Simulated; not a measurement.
# Y2Sb2O8, a composed functional: a self-consistent calculation at fixed positions

Program: an electronic-structure code (development build), plane waves with its own PAW datasets. The cell is a slab in vacuum. It was generated, and needn't be a real material.

## Input

Lengths are in Å, energies in eV and positions fractional. Keys for the starting density, mixing and convergence are left out.

```yaml
crystal:
  lattice:
    - [5.976887, 0.0, 0.0]
    - [-1.969027, -5.567801, 0.0]
    - [0.0, 0.0, 20.64858107]
  atoms:
    - { symbol: "Y", position: [0.395383, 0.600058, 0.58834944] }
    - { symbol: "Y", position: [0.557721, 0.447816, 0.41165056] }
    - { symbol: Sb, position: [0.143464, 0.823353, 0.46724799] }
    - { symbol: Sb, position: [0.763108, 0.197932, 0.52398937] }
    - { symbol: O, position: [0.243264, 0.104237, 0.4263832] }
    - { symbol: O, position: [0.778501, 0.207649, 0.43709243] }
    - { symbol: O, position: [0.909912, 0.734519, 0.42717392] }
    - { symbol: O, position: [0.573634, 0.401752, 0.518519] }
    - { symbol: O, position: [0.669051, 0.922868, 0.57603068] }
    - { symbol: O, position: [0.316728, 0.637604, 0.47475518] }
    - { symbol: O, position: [0.023593, 0.272404, 0.56674373] }
    - { symbol: O, position: [0.146204, 0.79619, 0.55628644] }
kpoints:
  mp_grid: { grid: [3, 3, 1], shift: [0.0, 0.5, 0.0] }
magnetization:
  spin_polarized: false
scf:
  occupations: { method: gaussian, width: 0.0372 }
  lower_state_search: "off"
hamiltonian:
  pseudopotentials: { kind: paw }
  xc: { exchange: r2scan, correlation: pbe }
efield:
  axis: 3
  dipole_correction: true
  amplitude: -0.268
basis:
  ecutwfc: 500
```

## Result

- Free energy: -25262.6920 eV per cell, -2105.2243 eV per atom (its zero depends on the PAW datasets)
- Energy extrapolated to zero smearing: -25262.6920 eV per cell
- Valence electrons: 100
- k-points at the start of the run: 5
- Spin: not polarised

Electrons near each atom are the smooth valence density's integral over a sphere (radii in Å: Y 1.40, Sb 1.40, O 0.95). The spheres may overlap, only waves up to 11 Å⁻¹ are summed, and the values aren't ionic charges.

| Atom | Electrons |
|---|---|
| Y 1 | 8.90 |
| Y 2 | 8.83 |
| Sb 3 | 15.84 |
| Sb 4 | 14.65 |
| O 5 | 5.85 |
| O 6 | 5.81 |
| O 7 | 6.17 |
| O 8 | 5.80 |
| O 9 | 5.81 |
| O 10 | 5.90 |
| O 11 | 5.88 |
| O 12 | 5.79 |

Long-wave Fourier components of the smooth valence density, as its integral over the cell times exp(-iG·r), in electrons:

| h k l | d, Å | Re | Im |
|---|---|---|---|
| 0 0 1 | 20.649 | -92.0 | -1.34 |
| 0 0 2 | 10.324 | 70.4 | 2.38 |
| 0 0 3 | 6.883 | -41.4 | -2.89 |
| 1 0 0 | 5.635 | -0.21 | 0.33 |
| 0 1 0 | 5.568 | -1.64 | 1.73 |
| 1 0 1 | 5.436 | -0.87 | -1.74 |
| 1 0 -1 | 5.436 | -0.47 | 1.00 |
| 0 1 1 | 5.376 | -0.05 | -1.02 |
| 0 1 -1 | 5.376 | 1.77 | -1.67 |
| 0 0 4 | 5.162 | 12.9 | 2.77 |
| 1 0 2 | 4.946 | 3.97 | 2.99 |
| 1 0 -2 | 4.946 | 1.53 | -2.06 |
| 0 1 2 | 4.901 | 1.57 | -0.11 |
| 0 1 -2 | 4.901 | 0.43 | 0.73 |

This state isn't known to be the ground state.
